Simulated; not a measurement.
# BeFe12, r2SCAN: a self-consistent calculation at fixed positions

Program: an electronic-structure code (development build), plane waves with its own PAW datasets. The system is an isolated atom, molecule or cluster in a periodic box.

## Input

Lengths are in Å, energies in eV and positions fractional. Keys for the starting density, mixing and convergence are left out.

```yaml
crystal:
  lattice:
    - [16.204533, 0.0, 0.0]
    - [0.0, 16.204533, 0.0]
    - [0.0, 0.0, 16.204533]
  atoms:
    - { symbol: Be, position: [0.5, 0.5, 0.5] }
    - { symbol: Fe, position: [0.5, 0.355607276, 0.474927512] }
    - { symbol: Fe, position: [0.625047619, 0.427803638, 0.525072488] }
    - { symbol: Fe, position: [0.625060125, 0.572218023, 0.474927512] }
    - { symbol: Fe, position: [0.499987494, 0.644414385, 0.525072488] }
    - { symbol: Fe, position: [0.374939875, 0.572218023, 0.474927512] }
    - { symbol: Fe, position: [0.374927369, 0.427803638, 0.525072488] }
    - { symbol: Fe, position: [0.625047619, 0.427803638, 0.678404932] }
    - { symbol: Fe, position: [0.374927369, 0.572196362, 0.321595068] }
    - { symbol: Fe, position: [0.374927369, 0.427803638, 0.678404932] }
    - { symbol: Fe, position: [0.499987494, 0.644414385, 0.678404932] }
    - { symbol: Fe, position: [0.625047619, 0.572196362, 0.321595068] }
    - { symbol: Fe, position: [0.625047619, 0.427803638, 0.271450093] }
kpoints:
  mp_grid: { grid: [1, 1, 1], shift: [0.0, 0.0, 0.0] }
magnetization:
  spin_polarized: false
scf:
  occupations: { method: fermi_dirac, width: 0.0105 }
  lower_state_search: "off"
hamiltonian:
  pseudopotentials: { kind: paw }
  xc: r2scan
basis:
  ecutwfc: 500
```

## Result

- Free energy: -53858.7270 eV per cell, -4142.9790 eV per atom (its zero depends on the PAW datasets)
- Energy extrapolated to zero smearing: -53858.7247 eV per cell
- Valence electrons: 194
- k-points at the start of the run: 1
- Spin: not polarised

Electrons near each atom are the smooth valence density's integral over a sphere (radii in Å: Be 1.31, Fe 1.40). The spheres may overlap, only waves up to 11 Å⁻¹ are summed, and the values aren't ionic charges.

| Atom | Electrons |
|---|---|
| Be 1 | 1.81 |
| Fe 2 | 15.15 |
| Fe 3 | 15.28 |
| Fe 4 | 15.29 |
| Fe 5 | 15.29 |
| Fe 6 | 15.29 |
| Fe 7 | 15.29 |
| Fe 8 | 14.91 |
| Fe 9 | 14.91 |
| Fe 10 | 14.91 |
| Fe 11 | 14.91 |
| Fe 12 | 15.05 |
| Fe 13 | 14.92 |

Long-wave Fourier components of the smooth valence density, as its integral over the cell times exp(-iG·r), in electrons:

| h k l | d, Å | Re | Im |
|---|---|---|---|
| 0 0 1 | 16.204 | -132 | -1.47 |
| 0 1 0 | 16.204 | -159 | 5.56 |
| 1 0 0 | 16.204 | -150 | 11.1 |
| 0 1 1 | 11.458 | 114 | 0.89 |
| 0 1 -1 | 11.458 | 99.5 | -9.80 |
| 1 0 1 | 11.458 | 115 | -4.62 |
| 1 0 -1 | 11.458 | 92.7 | 1.68 |
| 1 1 0 | 11.458 | 124 | -17.4 |
| 1 -1 0 | 11.458 | 115 | -2.46 |
| 1 1 1 | 9.356 | -92.7 | 0.12 |
| 1 1 -1 | 9.356 | -71.8 | 11.8 |
| 1 -1 1 | 9.356 | -89.9 | 0.14 |
| 1 -1 -1 | 9.356 | -71.9 | -6.89 |
| 0 0 2 | 8.102 | 26.8 | -7.91 |

This state isn't known to be the ground state.
